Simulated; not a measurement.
# Zn5Ce, a composed functional: a self-consistent calculation at fixed positions

Program: an electronic-structure code (development build), plane waves with its own PAW datasets. The cell matches entry 2310305 of the Crystallography Open Database, at 0.966 times its volume per atom.

## Input

Lengths are in Å, energies in eV and positions fractional. Keys for the starting density, mixing and convergence are left out.

```yaml
crystal:
  lattice:
    - [5.35333882, 0.0, 0.0]
    - [-2.67666941, 4.63612406, 0.0]
    - [0.0, 0.0, 4.21512547]
  atoms:
    - { symbol: Zn, position: [0.5, 0.0, 0.5] }
    - { symbol: Zn, position: [0.5, 0.5, 0.5] }
    - { symbol: Zn, position: [0.0, 0.5, 0.5] }
    - { symbol: Ce, position: [0.0, 0.0, 0.0] }
    - { symbol: Zn, position: [0.3333, 0.6667, 0.0] }
    - { symbol: Zn, position: [0.6666, 0.3333, 0.0] }
kpoints:
  mp_grid: { grid: [4, 4, 4], shift: [0.0, 0.0, 0.0] }
magnetization:
  spin_polarized: false
scf:
  occupations: { method: fermi_dirac }
  lower_state_search: "off"
hamiltonian:
  pseudopotentials: { kind: paw }
  xc: { exchange: rpbe, correlation: pbe }
basis:
  ecutwfc: 420
```

## Result

- Free energy: -23209.0351 eV per cell, -3868.1725 eV per atom (its zero depends on the PAW datasets)
- Energy extrapolated to zero smearing: -23208.9077 eV per cell
- Valence electrons: 72
- k-points at the start of the run: 21
- Spin: not polarised

Electrons near each atom are the smooth valence density's integral over a sphere (radii in Å: Zn 1.40, Ce 1.40). The spheres may overlap, only waves up to 11 Å⁻¹ are summed, and the values aren't ionic charges.

| Atom | Electrons |
|---|---|
| Zn 1 | 11.45 |
| Zn 2 | 11.44 |
| Zn 3 | 11.44 |
| Ce 4 | 9.25 |
| Zn 5 | 11.46 |
| Zn 6 | 11.46 |

Long-wave Fourier components of the smooth valence density, as its integral over the cell times exp(-iG·r), in electrons:

| h k l | d, Å | Re | Im |
|---|---|---|---|
| 1 0 0 | 4.636 | -12.5 | 0.00 |
| 1 -1 0 | 4.636 | -12.5 | 0.00 |
| 0 1 0 | 4.636 | -12.5 | 0.00 |
| 0 0 1 | 4.215 | -2.83 | 0.00 |
| 1 0 1 | 3.119 | 4.81 | 0.00 |
| 1 0 -1 | 3.119 | 4.81 | 0.00 |
| 1 -1 1 | 3.119 | 4.81 | 0.00 |
| 1 -1 -1 | 3.119 | 4.81 | 0.00 |
| 0 1 1 | 3.119 | 4.81 | 0.00 |
| 0 1 -1 | 3.119 | 4.81 | 0.00 |
| 2 -1 0 | 2.677 | 11.5 | 0.01 |
| 1 1 0 | 2.677 | 11.5 | 0.00 |
| 1 -2 0 | 2.677 | 11.5 | 0.00 |
| 2 0 0 | 2.318 | 16.8 | 0.00 |

This state isn't known to be the ground state.
